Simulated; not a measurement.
# SeS5Tl4Sn2, a composed functional: a self-consistent calculation at fixed positions

Program: an electronic-structure code (development build), plane waves with its own PAW datasets. The cell is a crystal's, with a point defect. It was generated, and needn't be a real material.

## Input

Lengths are in Å, energies in eV and positions fractional. Keys for the starting density, mixing and convergence are left out.

```yaml
crystal:
  lattice:
    - [-0.050543, 3.924412, -0.025834]
    - [11.607131, -2.114052, 0.104929]
    - [0.464076, 0.042757, -7.423725]
  atoms:
    - { symbol: Se, position: [0.112345, 0.164421, 0.978563] }
    - { symbol: S, position: [0.928349, 0.837555, 0.03005] }
    - { symbol: Tl, position: [0.484234, 0.035128, 0.756831] }
    - { symbol: Tl, position: [0.495382, 0.983449, 0.27028] }
    - { symbol: Tl, position: [0.315949, 0.671774, 0.769028] }
    - { symbol: Tl, position: [0.70291, 0.319091, 0.244384] }
    - { symbol: Sn, position: [0.177917, 0.304966, 0.730447] }
    - { symbol: Sn, position: [0.806697, 0.70039, 0.284344] }
    - { symbol: S, position: [0.088103, 0.181384, 0.482834] }
    - { symbol: S, position: [0.934771, 0.812474, 0.523253] }
    - { symbol: S, position: [0.782274, 0.440331, 0.707807] }
    - { symbol: S, position: [0.205209, 0.557127, 0.277977] }
kpoints:
  mp_grid: { grid: [5, 2, 3], shift: [0.5, 0.5, 0.5] }
magnetization:
  spin_polarized: false
scf:
  occupations: { method: gaussian, width: 0.155 }
  lower_state_search: "off"
hamiltonian:
  pseudopotentials: { kind: paw }
  xc: { exchange: { slater: 0.13, pbe: 0.87 }, correlation: vwn5 }
basis:
  ecutwfc: 420
```

## Result

- Free energy: -68129.5398 eV per cell, -5677.4617 eV per atom (its zero depends on the PAW datasets)
- Energy extrapolated to zero smearing: -68129.5398 eV per cell
- Valence electrons: 126
- k-points at the start of the run: 15
- Spin: not polarised

Electrons near each atom are the smooth valence density's integral over a sphere (radii in Å: Se 1.40, S 1.32, Tl 1.40, Sn 1.40). The spheres may overlap, only waves up to 11 Å⁻¹ are summed, and the values aren't ionic charges.

| Atom | Electrons |
|---|---|
| Se 1 | 15.13 |
| S 2 | 5.28 |
| Tl 3 | 11.23 |
| Tl 4 | 11.17 |
| Tl 5 | 11.16 |
| Tl 6 | 11.18 |
| Sn 7 | 12.39 |
| Sn 8 | 12.37 |
| S 9 | 5.34 |
| S 10 | 5.38 |
| S 11 | 5.30 |
| S 12 | 5.25 |

Long-wave Fourier components of the smooth valence density, as its integral over the cell times exp(-iG·r), in electrons:

| h k l | d, Å | Re | Im |
|---|---|---|---|
| 0 1 0 | 11.562 | 9.59 | -10.0 |
| 0 0 1 | 7.427 | 3.79 | 1.29 |
| 0 1 1 | 6.410 | 18.7 | -8.86 |
| 0 1 -1 | 6.099 | -3.47 | -8.10 |
| 0 2 0 | 5.781 | -19.6 | -10.8 |
| 0 2 1 | 4.688 | 1.92 | -8.76 |
| 0 2 -1 | 4.446 | -7.17 | -8.29 |
| 1 -1 0 | 3.885 | 2.29 | 1.28 |
| 0 3 0 | 3.854 | 21.2 | -2.69 |
| 1 0 0 | 3.851 | 5.71 | -7.24 |
| 0 0 2 | 3.713 | -34.6 | 6.98 |
| 0 1 2 | 3.593 | 9.39 | -2.51 |
| 1 -2 0 | 3.535 | -9.08 | 2.93 |
| 0 3 1 | 3.500 | -3.60 | -0.84 |

This state isn't known to be the ground state.
